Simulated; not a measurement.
# Al2Si2Na2, a composed functional: a self-consistent calculation at fixed positions

Program: an electronic-structure code (development build), plane waves with its own PAW datasets. The cell is strained, with displaced atoms. It was generated, and needn't be a real material.

## Input

Lengths are in Å, energies in eV and positions fractional. Keys for the starting density, mixing and convergence are left out.

```yaml
crystal:
  lattice:
    - [4.213107, 0.000942, -0.094825]
    - [0.000942, 4.113992, -0.038158]
    - [-0.169217, -0.068093, 7.478114]
  atoms:
    - { symbol: Al, position: [0.764749, 0.209393, 0.989857] }
    - { symbol: Al, position: [0.234464, 0.765596, 0.006007] }
    - { symbol: Si, position: [0.23073, 0.186332, 0.225147] }
    - { symbol: Si, position: [0.710003, 0.753981, 0.779603] }
    - { symbol: Na, position: [0.285774, 0.244922, 0.628157] }
    - { symbol: Na, position: [0.71144, 0.740272, 0.380878] }
kpoints:
  mp_grid: { grid: [4, 5, 3], shift: [0.0, 0.0, 0.0] }
magnetization:
  spin_polarized: false
scf:
  occupations: { method: tetrahedron }
  lower_state_search: "off"
hamiltonian:
  pseudopotentials: { kind: paw }
  xc: { exchange: b88, correlation: lda }
basis:
  ecutwfc: 420
```

## Result

- Free energy: -5412.1858 eV per cell, -902.0310 eV per atom (its zero depends on the PAW datasets)
- Valence electrons: 32
- k-points at the start of the run: 31
- Spin: not polarised

Electrons near each atom are the smooth valence density's integral over a sphere (radii in Å: Al 1.40, Si 1.40, Na 1.40). The spheres may overlap, only waves up to 11 Å⁻¹ are summed, and the values aren't ionic charges.

| Atom | Electrons |
|---|---|
| Al 1 | 2.11 |
| Al 2 | 2.12 |
| Si 3 | 3.34 |
| Si 4 | 3.36 |
| Na 5 | 8.27 |
| Na 6 | 8.26 |

Long-wave Fourier components of the smooth valence density, as the integral over the cell of the density times exp(-iG·r), in electrons:

| h k l | d, Å | Re | Im |
|---|---|---|---|
| 0 0 1 | 7.471 | -6.13 | 0.37 |
| 1 0 0 | 4.210 | -3.51 | -0.08 |
| 0 1 0 | 4.114 | 1.18 | 0.21 |
| 1 0 -1 | 3.741 | -3.42 | 0.48 |
| 0 0 2 | 3.736 | -1.34 | 0.13 |
| 0 1 -1 | 3.632 | -5.97 | 0.02 |
| 1 0 1 | 3.599 | 8.62 | -0.87 |
| 0 1 1 | 3.576 | 7.29 | -0.36 |
| 1 -1 0 | 2.942 | 14.1 | -0.41 |
| 1 1 0 | 2.942 | -13.8 | -1.44 |
| 1 0 -2 | 2.859 | 13.6 | 0.99 |
| 0 1 -2 | 2.791 | 13.2 | 1.40 |
| 1 1 -1 | 2.780 | 11.9 | 0.99 |
| 1 -1 -1 | 2.755 | -10.8 | 0.16 |

This state isn't known to be the ground state.
